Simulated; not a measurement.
# DyPd, PBE: a self-consistent calculation at fixed positions

Program: an electronic-structure code (development build), plane waves with its own PAW datasets. The cell is a known structure type with other elements put in, then strained and with its atoms displaced. It was generated, and needn't be a real material.

## Input

Lengths are in Å, energies in eV and positions fractional. Keys for the starting density, mixing and convergence are left out.

```yaml
crystal:
  lattice:
    - [3.518218, -0.149381, -0.054375]
    - [-0.149381, 3.513464, 0.002844]
    - [-0.054375, 0.002844, 3.461332]
  atoms:
    - { symbol: Dy, position: [0.443471, 0.504428, 0.502263] }
    - { symbol: Pd, position: [0.002124, 0.995978, 0.015145] }
kpoints:
  mp_grid: { grid: [5, 5, 5], shift: [0.5, 0.0, 0.5] }
magnetization:
  spin_polarized: false
scf:
  occupations: { method: fermi_dirac }
  lower_state_search: "off"
hamiltonian:
  pseudopotentials: { kind: paw }
  xc: pbe
basis:
  ecutwfc: 420
```

## Result

- Free energy: -17576.1600 eV per cell, -8788.0800 eV per atom (its zero depends on the PAW datasets)
- Energy extrapolated to zero smearing: -17575.7622 eV per cell
- Valence electrons: 38
- k-points at the start of the run: 63
- Spin: not polarised

Electrons near each atom are the smooth valence density's integral over a sphere (radii in Å: Dy 1.40, Pd 1.40). The spheres may overlap, only waves up to 11 Å⁻¹ are summed, and the values aren't ionic charges.

| Atom | Electrons |
|---|---|
| Dy 1 | 17.97 |
| Pd 2 | 17.31 |

Long-wave Fourier components of the smooth valence density, as the integral over the cell of the density times exp(-iG·r), in electrons:

| h k l | d, Å | Re | Im |
|---|---|---|---|
| 1 0 0 | 3.507 | -0.09 | -5.07 |
| 0 1 0 | 3.504 | -0.94 | 0.72 |
| 0 0 1 | 3.460 | -1.02 | -1.04 |
| 1 -1 0 | 2.591 | 20.7 | 3.83 |
| 1 0 -1 | 2.502 | 20.0 | 4.76 |
| 0 1 -1 | 2.462 | 20.4 | 1.01 |
| 0 1 1 | 2.462 | 20.4 | -1.14 |
| 1 0 1 | 2.426 | 19.5 | 2.53 |
| 1 1 0 | 2.380 | 19.2 | 3.47 |
| 1 -1 -1 | 2.097 | -0.66 | -3.13 |
| 1 -1 1 | 2.052 | -0.84 | -4.26 |
| 1 1 -1 | 1.981 | -0.94 | -2.11 |
| 1 1 1 | 1.942 | -1.01 | -3.17 |
| 2 0 0 | 1.754 | 11.4 | 4.52 |

This state isn't known to be the ground state. Spin polarisation was switched off, and a magnetic state may lie much lower.
